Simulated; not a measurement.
# Bi2Cu4I6, PBEsol: a self-consistent calculation at fixed positions

Program: an electronic-structure code (development build), plane waves with its own PAW datasets. The cell is a known structure type with other elements put in, then strained and with its atoms displaced. It was generated, and needn't be a real material.

## Input

Lengths are in Å, energies in eV and positions fractional. Keys for the starting density, mixing and convergence are left out.

```yaml
crystal:
  lattice:
    - [5.074829, 6.307319, 0.019099]
    - [5.133928, -6.354642, 0.010507]
    - [-0.017114, -0.003977, -5.920316]
  atoms:
    - { symbol: Bi, position: [0.637228, 0.315181, 0.727764] }
    - { symbol: Bi, position: [0.28894, 0.655604, 0.271518] }
    - { symbol: Cu, position: [0.835266, 0.846522, 0.004748] }
    - { symbol: Cu, position: [0.171525, 0.151616, 0.533482] }
    - { symbol: Cu, position: [0.139475, 0.148442, 0.04523] }
    - { symbol: Cu, position: [0.824261, 0.848927, 0.507472] }
    - { symbol: I, position: [0.101446, 0.880824, 0.75724] }
    - { symbol: I, position: [0.865221, 0.12213, 0.266836] }
    - { symbol: I, position: [0.577122, 0.847419, 0.797967] }
    - { symbol: I, position: [0.398348, 0.176923, 0.251182] }
    - { symbol: I, position: [0.85911, 0.593969, 0.264797] }
    - { symbol: I, position: [0.162152, 0.40067, 0.747538] }
kpoints:
  mp_grid: { grid: [3, 3, 3], shift: [0.5, 0.5, 0.5] }
magnetization:
  spin_polarized: false
scf:
  occupations: { method: fermi_dirac }
  lower_state_search: "off"
hamiltonian:
  pseudopotentials: { kind: paw }
  xc: pbesol
basis:
  ecutwfc: 420
```

## Result

- Free energy: -95430.3104 eV per cell, -7952.5259 eV per atom (its zero depends on the PAW datasets)
- Energy extrapolated to zero smearing: -95430.1189 eV per cell
- Valence electrons: 208
- k-points at the start of the run: 14
- Spin: not polarised

Electrons near each atom are the smooth valence density's integral over a sphere (radii in Å: Bi 1.40, Cu 1.40, I 1.40). The spheres may overlap, only waves up to 11 Å⁻¹ are summed, and the values aren't ionic charges.

| Atom | Electrons |
|---|---|
| Bi 1 | 12.58 |
| Bi 2 | 12.58 |
| Cu 3 | 18.61 |
| Cu 4 | 18.67 |
| Cu 5 | 18.60 |
| Cu 6 | 18.45 |
| I 7 | 15.18 |
| I 8 | 15.15 |
| I 9 | 15.10 |
| I 10 | 15.15 |
| I 11 | 15.08 |
| I 12 | 15.10 |

Long-wave Fourier components of the smooth valence density, as its integral over the cell times exp(-iG·r), in electrons:

| h k l | d, Å | Re | Im |
|---|---|---|---|
| 0 1 0 | 7.984 | 42.3 | -2.76 |
| 1 0 0 | 7.911 | 40.2 | -1.79 |
| 1 -1 0 | 6.331 | 59.0 | 1.23 |
| 0 0 1 | 5.920 | -1.92 | -1.45 |
| 1 1 0 | 5.104 | -28.0 | 10.1 |
| 0 1 -1 | 4.764 | 11.8 | 1.99 |
| 1 0 -1 | 4.752 | -5.75 | 7.39 |
| 0 1 1 | 4.747 | -3.33 | 7.95 |
| 1 0 1 | 4.728 | 5.99 | -4.30 |
| 1 -1 -1 | 4.327 | 8.68 | 2.05 |
| 1 -1 1 | 4.321 | -6.00 | 7.45 |
| 0 2 0 | 3.992 | -33.1 | -0.12 |
| 2 0 0 | 3.956 | -34.8 | -4.14 |
| 1 -2 0 | 3.913 | 52.2 | 6.54 |

This state isn't known to be the ground state.
